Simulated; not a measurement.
# IrAlTe5, a composed functional: a self-consistent calculation at fixed positions

Program: an electronic-structure code (development build), plane waves with its own PAW datasets. The cell is a known structure type with other elements put in, at an estimated volume. It was generated, and needn't be a real material.

## Input

Lengths are in Å, energies in eV and positions fractional. Keys for the starting density, mixing and convergence are left out.

```yaml
crystal:
  lattice:
    - [0.0, 0.0, 4.72148]
    - [4.842748, -4.079822, 2.36074]
    - [4.842748, 4.079822, -2.36074]
  atoms:
    - { symbol: Ir, position: [0.0, 0.0, 0.0] }
    - { symbol: Al, position: [0.0, 0.5, 0.5] }
    - { symbol: Te, position: [0.0, 0.74, 0.74] }
    - { symbol: Te, position: [0.0, 0.26, 0.26] }
    - { symbol: Te, position: [0.5, 0.5, 0.5] }
    - { symbol: Te, position: [0.71, 0.79, 0.21] }
    - { symbol: Te, position: [0.29, 0.21, 0.79] }
kpoints:
  mp_grid: { grid: [3, 2, 2], shift: [0, 0, 0] }
magnetization:
  spin_polarized: false
scf:
  occupations: { method: fermi_dirac }
hamiltonian:
  pseudopotentials: { kind: paw }
  xc:
    exchange: pbe
    correlation: pbe
    exx: { coeff: 0.153, omega: 0.24 }
basis:
  ecutwfc: 420
```

## Result

The hybrid ran on the mesh above. Its free energy and density were then corrected to a 5×3×3 mesh, by adding the change that a PBE run showed between the two meshes.

- Free energy: -47381.5329 eV per cell, -6768.7904 eV per atom (its zero depends on the PAW datasets)
- Valence electrons: 100
- k-points at the start of the run: 6
- Spin: not polarised

Electrons near each atom are the smooth valence density's integral over a sphere (radii in Å: Ir 1.40, Al 1.40, Te 1.40). The spheres may overlap, only waves up to 11 Å⁻¹ are summed, and the values aren't ionic charges.

| Atom | Electrons |
|---|---|
| Ir 1 | 15.91 |
| Al 2 | 3.59 |
| Te 3 | 14.26 |
| Te 4 | 14.26 |
| Te 5 | 14.36 |
| Te 6 | 14.14 |
| Te 7 | 14.14 |

Long-wave Fourier components of the smooth valence density, as its integral over the cell times exp(-iG·r), in electrons:

| h k l | d, Å | Re | Im |
|---|---|---|---|
| 0 0 1 | 6.240 | 4.08 | 0.00 |
| 0 1 0 | 6.240 | 4.08 | 0.00 |
| 0 1 1 | 4.843 | 28.1 | 0.00 |
| 1 0 -1 | 4.244 | -1.83 | 0.00 |
| 1 1 0 | 4.244 | -1.83 | 0.00 |
| 1 0 0 | 4.087 | 19.7 | 0.00 |
| 1 1 -1 | 4.087 | 19.7 | 0.00 |
| 0 1 -1 | 4.080 | 28.3 | 0.00 |
| 1 0 -2 | 3.123 | -22.7 | 0.00 |
| 1 1 1 | 3.123 | -22.7 | 0.00 |
| 1 2 0 | 3.123 | -22.7 | 0.00 |
| 1 -1 -1 | 3.123 | -22.7 | 0.00 |
| 0 0 2 | 3.120 | -15.5 | 0.00 |
| 0 2 0 | 3.120 | -15.5 | 0.00 |

This state isn't known to be the ground state.
